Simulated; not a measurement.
# KAgPS4, PBE: a self-consistent calculation at fixed positions

Program: an electronic-structure code (development build), plane waves with its own PAW datasets. The cell is a crystal's, with a point defect. It was generated, and needn't be a real material.

## Input

Lengths are in Å, energies in eV and positions fractional. Keys for the starting density, mixing and convergence are left out.

```yaml
crystal:
  lattice:
    - [-3.370268, 3.253396, 4.096412]
    - [3.333131, -3.28519, 4.092064]
    - [3.381853, 3.296775, -4.122282]
  atoms:
    - { symbol: K, position: [0.489082, 0.514928, 0.999112] }
    - { symbol: Ag, position: [0.768861, 0.245815, 0.530925] }
    - { symbol: P, position: [0.987838, 0.99167, 0.964944] }
    - { symbol: S, position: [0.306428, 0.308758, 0.361714] }
    - { symbol: S, position: [0.684324, 0.029241, 0.988185] }
    - { symbol: S, position: [0.954688, 0.960247, 0.629017] }
    - { symbol: S, position: [0.070445, 0.712011, 0.02892] }
kpoints:
  mp_grid: { grid: [4, 4, 4], shift: [0.5, 0.5, 0.5] }
magnetization:
  spin_polarized: false
scf:
  occupations: { method: fermi_dirac }
hamiltonian:
  pseudopotentials: { kind: paw }
  xc: pbe
total_charge: -1
basis:
  ecutwfc: 420
```

## Result

- Free energy: -13490.4067 eV per cell, -1927.2010 eV per atom (its zero depends on the PAW datasets)
- Energy extrapolated to zero smearing: -13490.4067 eV per cell
- Valence electrons: 58
- k-points at the start of the run: 32
- Spin: not polarised

Electrons near each atom are the smooth valence density's integral over a sphere (radii in Å: K 1.40, Ag 1.40, P 1.39, S 1.32). The spheres may overlap, only waves up to 11 Å⁻¹ are summed, and the values aren't ionic charges.

| Atom | Electrons |
|---|---|
| K 1 | 7.86 |
| Ag 2 | 18.05 |
| P 3 | 5.88 |
| S 4 | 5.45 |
| S 5 | 5.54 |
| S 6 | 5.68 |
| S 7 | 5.52 |

Long-wave Fourier components of the smooth valence density, as its integral over the cell times exp(-iG·r), in electrons:

| h k l | d, Å | Re | Im |
|---|---|---|---|
| 1 0 -1 | 5.215 | 2.80 | -16.5 |
| 0 1 0 | 5.169 | 3.04 | -15.0 |
| 0 1 -1 | 5.134 | -2.52 | 16.6 |
| 1 0 0 | 5.095 | 3.34 | 15.1 |
| 0 0 1 | 4.697 | -3.00 | 3.13 |
| 1 -1 0 | 4.681 | -2.49 | 3.91 |
| 1 1 -1 | 4.094 | -7.43 | -1.87 |
| 1 -1 -1 | 3.357 | 13.9 | 1.19 |
| 1 -1 1 | 3.275 | 11.7 | -2.98 |
| 1 1 -2 | 3.104 | 19.2 | 12.7 |
| 2 0 -1 | 3.083 | 19.2 | -9.14 |
| 0 2 -1 | 3.080 | 18.7 | -6.31 |
| 1 1 0 | 3.068 | 19.8 | 7.48 |
| 1 0 -2 | 2.821 | -7.81 | 16.4 |

This state isn't known to be the ground state.
